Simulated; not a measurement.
# Sn2ZnNa6B, PBE: a self-consistent calculation at fixed positions

Program: an electronic-structure code (development build), plane waves with its own PAW datasets. The cell is a crystal's, with a point defect. It was generated, and needn't be a real material.

## Input

Lengths are in Å, energies in eV and positions fractional. Keys for the starting density, mixing and convergence are left out.

```yaml
crystal:
  lattice:
    - [0.007262, 5.584921, -0.022292]
    - [5.153884, -2.785775, 0.03292]
    - [1.29884, 0.039302, -9.419205]
  atoms:
    - { symbol: Sn, position: [0.151642, 0.268007, 0.738652] }
    - { symbol: Sn, position: [0.87409, 0.732512, 0.256817] }
    - { symbol: Zn, position: [0.997569, 0.033091, 0.991765] }
    - { symbol: Na, position: [0.462574, 0.94287, 0.72665] }
    - { symbol: Na, position: [0.547075, 0.056488, 0.270359] }
    - { symbol: Na, position: [0.264925, 0.564293, 0.057866] }
    - { symbol: Na, position: [0.681987, 0.39619, 0.930658] }
    - { symbol: Na, position: [0.186016, 0.367876, 0.395897] }
    - { symbol: Na, position: [0.815758, 0.641886, 0.571756] }
    - { symbol: B, position: [0.906349, 0.130486, 0.126723] }
kpoints:
  mp_grid: { grid: [4, 4, 2], shift: [0.0, 0.5, 0.0] }
magnetization:
  spin_polarized: false
scf:
  occupations: { method: fermi_dirac, width: 0.0416 }
  lower_state_search: "off"
hamiltonian:
  pseudopotentials: { kind: paw }
  xc: pbe
basis:
  ecutwfc: 420
```

## Result

- Free energy: -24438.7348 eV per cell, -2443.8735 eV per atom (its zero depends on the PAW datasets)
- Energy extrapolated to zero smearing: -24438.7199 eV per cell
- Valence electrons: 97
- k-points at the start of the run: 16
- Spin: not polarised

Electrons near each atom are the smooth valence density's integral over a sphere (radii in Å: Sn 1.40, Zn 1.40, Na 1.40, B 1.15). The spheres may overlap, only waves up to 11 Å⁻¹ are summed, and the values aren't ionic charges.

| Atom | Electrons |
|---|---|
| Sn 1 | 12.24 |
| Sn 2 | 12.23 |
| Zn 3 | 11.84 |
| Na 4 | 8.24 |
| Na 5 | 8.37 |
| Na 6 | 8.34 |
| Na 7 | 8.23 |
| Na 8 | 8.23 |
| Na 9 | 8.23 |
| B 10 | 3.00 |

Long-wave Fourier components of the smooth valence density, as its integral over the cell times exp(-iG·r), in electrons:

| h k l | d, Å | Re | Im |
|---|---|---|---|
| 0 0 1 | 9.424 | 10.9 | -2.36 |
| 0 1 0 | 5.112 | 0.30 | -5.40 |
| 1 0 0 | 4.904 | 13.9 | 0.04 |
| 1 -1 0 | 4.898 | 13.0 | 3.94 |
| 0 1 1 | 4.766 | 18.0 | -5.04 |
| 0 0 2 | 4.712 | -9.24 | -0.04 |
| 1 0 1 | 4.482 | 12.3 | -4.00 |
| 1 -1 -1 | 4.450 | 4.32 | 2.83 |
| 0 1 -1 | 4.263 | -6.31 | -5.58 |
| 1 -1 1 | 4.249 | -0.60 | 5.40 |
| 1 0 -1 | 4.230 | -4.16 | 3.47 |
| 0 1 2 | 3.719 | -1.81 | -2.23 |
| 1 0 2 | 3.524 | 10.6 | 0.00 |
| 1 -1 -2 | 3.496 | 7.84 | -0.03 |

This state isn't known to be the ground state.
